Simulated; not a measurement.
# Sb2K2O2, PBE: a self-consistent calculation at fixed positions

Program: an electronic-structure code (development build), plane waves with its own PAW datasets. The cell is a known structure type with other elements put in, then strained and with its atoms displaced. It was generated, and needn't be a real material.

## Input

Lengths are in Å, energies in eV and positions fractional. Keys for the starting density, mixing and convergence are left out.

```yaml
crystal:
  lattice:
    - [0.002716, 3.481753, 0.005573]
    - [6.172546, -1.73605, -0.006332]
    - [1.716203, -0.007938, -5.828068]
  atoms:
    - { symbol: Sb, position: [0.329031, 0.709373, 0.862772] }
    - { symbol: Sb, position: [0.663479, 0.267851, 0.117864] }
    - { symbol: K, position: [0.195692, 0.253603, 0.653168] }
    - { symbol: K, position: [0.897335, 0.757852, 0.33645] }
    - { symbol: O, position: [0.811682, 0.495036, 0.76768] }
    - { symbol: O, position: [0.242481, 0.512705, 0.254935] }
kpoints:
  mp_grid: { grid: [5, 3, 3], shift: [0.0, 0.0, 0.5] }
magnetization:
  spin_polarized: false
scf:
  occupations: { method: fermi_dirac }
  lower_state_search: "off"
hamiltonian:
  pseudopotentials: { kind: paw }
  xc: pbe
basis:
  ecutwfc: 420
```

## Result

- Free energy: -17177.1032 eV per cell, -2862.8505 eV per atom (its zero depends on the PAW datasets)
- Energy extrapolated to zero smearing: -17177.0498 eV per cell
- Valence electrons: 60
- k-points at the start of the run: 23
- Spin: not polarised

Electrons near each atom are the smooth valence density's integral over a sphere (radii in Å: Sb 1.40, K 1.40, O 0.95). The spheres may overlap, only waves up to 11 Å⁻¹ are summed, and the values aren't ionic charges.

| Atom | Electrons |
|---|---|
| Sb 1 | 13.02 |
| Sb 2 | 12.97 |
| K 3 | 7.97 |
| K 4 | 7.99 |
| O 5 | 5.63 |
| O 6 | 5.53 |

Long-wave Fourier components of the smooth valence density, as its integral over the cell times exp(-iG·r), in electrons:

| h k l | d, Å | Re | Im |
|---|---|---|---|
| 0 1 0 | 5.921 | -15.6 | -0.07 |
| 0 0 1 | 5.827 | 9.95 | 0.72 |
| 0 1 1 | 4.905 | -7.78 | -2.61 |
| 0 1 -1 | 3.667 | 1.16 | 0.69 |
| 1 0 0 | 3.342 | -1.21 | -2.52 |
| 1 -1 0 | 3.338 | -8.26 | -1.17 |
| 1 -1 -1 | 3.006 | -9.33 | 0.63 |
| 0 2 1 | 3.005 | -1.89 | -1.57 |
| 1 0 1 | 3.001 | -0.08 | 1.50 |
| 0 1 2 | 2.968 | -17.1 | -5.03 |
| 0 2 0 | 2.961 | -17.4 | -2.02 |
| 0 0 2 | 2.913 | -13.3 | 0.95 |
| 1 0 -1 | 2.808 | -16.7 | 2.76 |
| 1 -1 1 | 2.798 | -17.1 | 0.01 |

This state isn't known to be the ground state.
